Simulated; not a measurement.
# PtSnHf, r2SCAN +U: a self-consistent calculation at fixed positions

Program: an electronic-structure code (development build), plane waves with its own PAW datasets. The cell is strained, with displaced atoms. It was generated, and needn't be a real material.

## Input

Lengths are in Å, energies in eV and positions fractional. Keys for the starting density, mixing and convergence are left out.

```yaml
crystal:
  lattice:
    - [0.019276, 3.094, 3.132577]
    - [3.163895, 0.001988, 3.149864]
    - [3.159847, 3.10724, 0.006036]
  atoms:
    - { symbol: Pt, position: [0.493693, 0.497103, 0.432403] }
    - { symbol: Sn, position: [0.027377, 0.965207, 0.039983] }
    - { symbol: Hf, position: [0.276567, 0.219943, 0.254588] }
kpoints:
  mp_grid: { grid: [5, 5, 5], shift: [0.0, 0.0, 0.0] }
magnetization:
  spin_polarized: false
scf:
  occupations: { method: fermi_dirac }
  lower_state_search: "off"
hamiltonian:
  pseudopotentials: { kind: paw }
  xc: r2scan
  hubbard:
    projectors: all-electron-ortho-atomic
    sites: [{ species: Pt, l: d, u_eff: 2.93 }]
basis:
  ecutwfc: 500
```

## Result

- Free energy: -34307.1326 eV per cell, -11435.7109 eV per atom (its zero depends on the PAW datasets)
- Energy extrapolated to zero smearing: -34307.1096 eV per cell
- Valence electrons: 58
- k-points at the start of the run: 63
- Spin: not polarised

Electrons near each atom are the smooth valence density's integral over a sphere (radii in Å: Pt 1.40, Sn 1.40, Hf 1.40). The spheres may overlap, only waves up to 11 Å⁻¹ are summed, and the values aren't ionic charges.

| Atom | Electrons |
|---|---|
| Pt 1 | 17.31 |
| Sn 2 | 12.65 |
| Hf 3 | 24.35 |

Eigenvalues of the Hubbard occupation matrices (for one spin):

- Pt 1 5d: 0.88 0.89 0.90 0.92 0.93

Long-wave Fourier components of the smooth valence density, as the integral over the cell of the density times exp(-iG·r), in electrons:

| h k l | d, Å | Re | Im |
|---|---|---|---|
| 1 1 1 | 3.624 | -1.89 | 11.5 |
| 0 1 0 | 3.621 | 0.16 | -17.2 |
| 0 0 1 | 3.615 | -2.97 | -26.9 |
| 1 0 0 | 3.595 | -6.56 | -21.1 |
| 0 1 1 | 3.152 | 1.09 | 1.78 |
| 1 1 0 | 3.138 | 1.93 | 0.67 |
| 1 0 1 | 3.100 | 0.26 | 5.13 |
| 1 2 1 | 2.232 | 26.1 | 6.22 |
| 1 0 -1 | 2.216 | 26.4 | -4.24 |
| 1 1 2 | 2.216 | 23.6 | 2.85 |
| 0 1 -1 | 2.209 | 25.5 | 2.64 |
| 1 -1 0 | 2.205 | 25.6 | -6.79 |
| 2 1 1 | 2.201 | 25.2 | -0.75 |
| 1 2 2 | 1.903 | 2.97 | -17.0 |

This state isn't known to be the ground state.
